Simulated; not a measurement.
# Tb2N2, r2SCAN: a self-consistent calculation at fixed positions

Program: an electronic-structure code (development build), plane waves with its own PAW datasets. The cell is strained, with displaced atoms. It was generated, and needn't be a real material.

## Input

Lengths are in Å, energies in eV and positions fractional. Keys for the starting density, mixing and convergence are left out.

```yaml
crystal:
  lattice:
    - [-2.422744, 4.910552, 2.412282]
    - [2.463454, 0.010563, 2.431867]
    - [2.470267, 2.477163, 0.00375]
  atoms:
    - { symbol: Tb, position: [0.991045, 0.983176, 0.156589], spin: 6.0 }
    - { symbol: Tb, position: [0.517058, 0.488396, 0.972712], spin: 6.0 }
    - { symbol: "N", position: [0.238148, 0.645002, 0.680972] }
    - { symbol: "N", position: [0.790088, 0.252318, 0.541859] }
kpoints:
  mp_grid: { grid: [3, 6, 6], shift: [0.5, 0.5, 0.5] }
magnetization:
  spin_polarized: true
scf:
  occupations: { method: fermi_dirac }
hamiltonian:
  pseudopotentials: { kind: paw }
  xc: r2scan
basis:
  ecutwfc: 500
```

## Result

- Free energy: -20689.8205 eV per cell, -5172.4551 eV per atom (its zero depends on the PAW datasets)
- Energy extrapolated to zero smearing: -20689.7946 eV per cell
- Valence electrons: 48
- k-points at the start of the run: 54
- Spin: collinear
- Total spin moment of the cell: about 12.2 μB

Electrons near each atom are the smooth valence density's integral over a sphere (radii in Å: Tb 1.40, N 1.02). The spheres may overlap, only waves up to 11 Å⁻¹ are summed, and the values aren't ionic charges. The spin moments are the program's own, from other spheres that don't overlap.

| Atom | Electrons | Spin moment, μB |
|---|---|---|
| Tb 1 | 17.10 | 5.94 |
| Tb 2 | 16.97 | 5.87 |
| N 3 | 4.90 | -0.06 |
| N 4 | 4.99 | -0.05 |

Long-wave Fourier components of the smooth valence density, as the integral over the cell of the density times exp(-iG·r), in electrons:

| h k l | d, Å | Re | Im |
|---|---|---|---|
| 1 0 0 | 5.618 | 1.60 | 2.46 |
| 1 0 1 | 2.975 | -3.21 | -11.3 |
| 0 1 1 | 2.973 | -4.48 | -11.3 |
| 0 1 0 | 2.936 | -2.28 | -0.38 |
| 1 1 1 | 2.840 | 12.4 | -3.53 |
| 0 0 1 | 2.834 | 12.3 | -3.33 |
| 1 -1 0 | 2.824 | 15.7 | 0.15 |
| 2 0 0 | 2.809 | 15.3 | 0.03 |
| 2 0 1 | 2.463 | 19.6 | -12.4 |
| 1 -1 -1 | 2.457 | 20.2 | 6.00 |
| 1 1 0 | 2.425 | 23.8 | 2.38 |
| 2 -1 0 | 2.247 | 0.41 | 2.50 |
| 2 1 1 | 2.247 | -3.44 | -5.78 |
| 1 0 -1 | 2.240 | -6.36 | 8.30 |

This state isn't known to be the ground state. An open f shell has many self-consistent states, and a run often ends in a higher one.
